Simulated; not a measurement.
# F6Cr2, PBEsol with spin-orbit coupling: a self-consistent calculation at fixed positions

Program: an electronic-structure code (development build), plane waves with its own PAW datasets. The cell is a known structure type with other elements put in, at an estimated volume. It was generated, and needn't be a real material.

## Input

Lengths are in Å, energies in eV and positions fractional. Keys for the starting density, mixing and convergence are left out.

```yaml
crystal:
  lattice:
    - [3.817216, 0.0, 3.817216]
    - [0.0, 3.817216, 0.0]
    - [3.817216, 0.0, -3.817216]
  atoms:
    - { symbol: F, position: [0.25, 0.0, 0.25] }
    - { symbol: F, position: [0.75, 0.0, 0.75] }
    - { symbol: F, position: [0.0, 0.5, 0.0] }
    - { symbol: F, position: [0.5, 0.5, 0.5] }
    - { symbol: F, position: [0.25, 0.0, 0.75] }
    - { symbol: F, position: [0.75, 0.0, 0.25] }
    - { symbol: Cr, position: [0.0, 0.0, 0.0], spin: 3, spin_axis: [0.70711, 0.0, -0.70711] }
    - { symbol: Cr, position: [0.5, 0.0, 0.5], spin: -3, spin_axis: [0.70711, 0.0, -0.70711] }
kpoints:
  mp_grid: { grid: [4, 5, 4], shift: [0.0, 0.5, 0.0] }
magnetization:
  noncollinear: true
  spin_orbit: true
scf:
  occupations: { method: gaussian, width: 0.0229 }
hamiltonian:
  pseudopotentials: { kind: paw_fr }
  xc: pbesol
basis:
  ecutwfc: 420
```

## Result

- Free energy: -11505.0393 eV per cell, -1438.1299 eV per atom (its zero depends on the PAW datasets)
- Energy extrapolated to zero smearing: -11505.0393 eV per cell
- Valence electrons: 70
- k-points at the start of the run: 27
- Spin: spinor wavefunctions
- Total spin moment of the cell: about (0.0, 0.0, 0.0) μB

Electrons near each atom are the smooth valence density's integral over a sphere (radii in Å: F 0.96, Cr 1.40). The spheres may overlap, only waves up to 11 Å⁻¹ are summed, and the values aren't ionic charges. The spin moments are the program's own, under a smooth weight round each atom that overlaps its neighbours', so an atom can show some of a neighbour's spin and they needn't add up to the total.

| Atom | Electrons | Spin moment (x, y, z), μB |
|---|---|---|
| F 1 | 6.74 | 0.00, 0.00, 0.00 |
| F 2 | 6.74 | 0.00, 0.00, 0.00 |
| F 3 | 6.74 | 0.25, 0.00, -0.25 |
| F 4 | 6.74 | -0.25, 0.00, 0.25 |
| F 5 | 6.74 | 0.00, 0.00, 0.00 |
| F 6 | 6.74 | 0.00, 0.00, 0.00 |
| Cr 7 | 14.22 | 1.78, 0.00, -1.78 |
| Cr 8 | 14.22 | -1.78, 0.00, 1.78 |

Long-wave Fourier components of the smooth valence density, as the integral over the cell of the density times exp(-iG·r), in electrons:

| h k l | d, Å | Re | Im |
|---|---|---|---|
| 0 1 0 | 3.817 | 32.8 | 0.00 |
| 1 0 1 | 3.817 | 32.8 | 0.00 |
| 1 0 -1 | 3.817 | 32.8 | 0.00 |
| 0 0 2 | 2.699 | 6.86 | 0.00 |
| 1 1 1 | 2.699 | 6.84 | 0.00 |
| 1 1 -1 | 2.699 | 6.84 | 0.00 |
| 1 -1 1 | 2.699 | 6.84 | 0.00 |
| 1 -1 -1 | 2.699 | 6.84 | 0.00 |
| 2 0 0 | 2.699 | 6.86 | 0.00 |
| 0 1 2 | 2.204 | -11.6 | 0.00 |
| 0 1 -2 | 2.204 | -11.6 | 0.00 |
| 2 1 0 | 2.204 | -11.6 | 0.00 |
| 2 -1 0 | 2.204 | -11.6 | 0.00 |
| 0 2 0 | 1.909 | 35.2 | 0.00 |

This state isn't known to be the ground state.
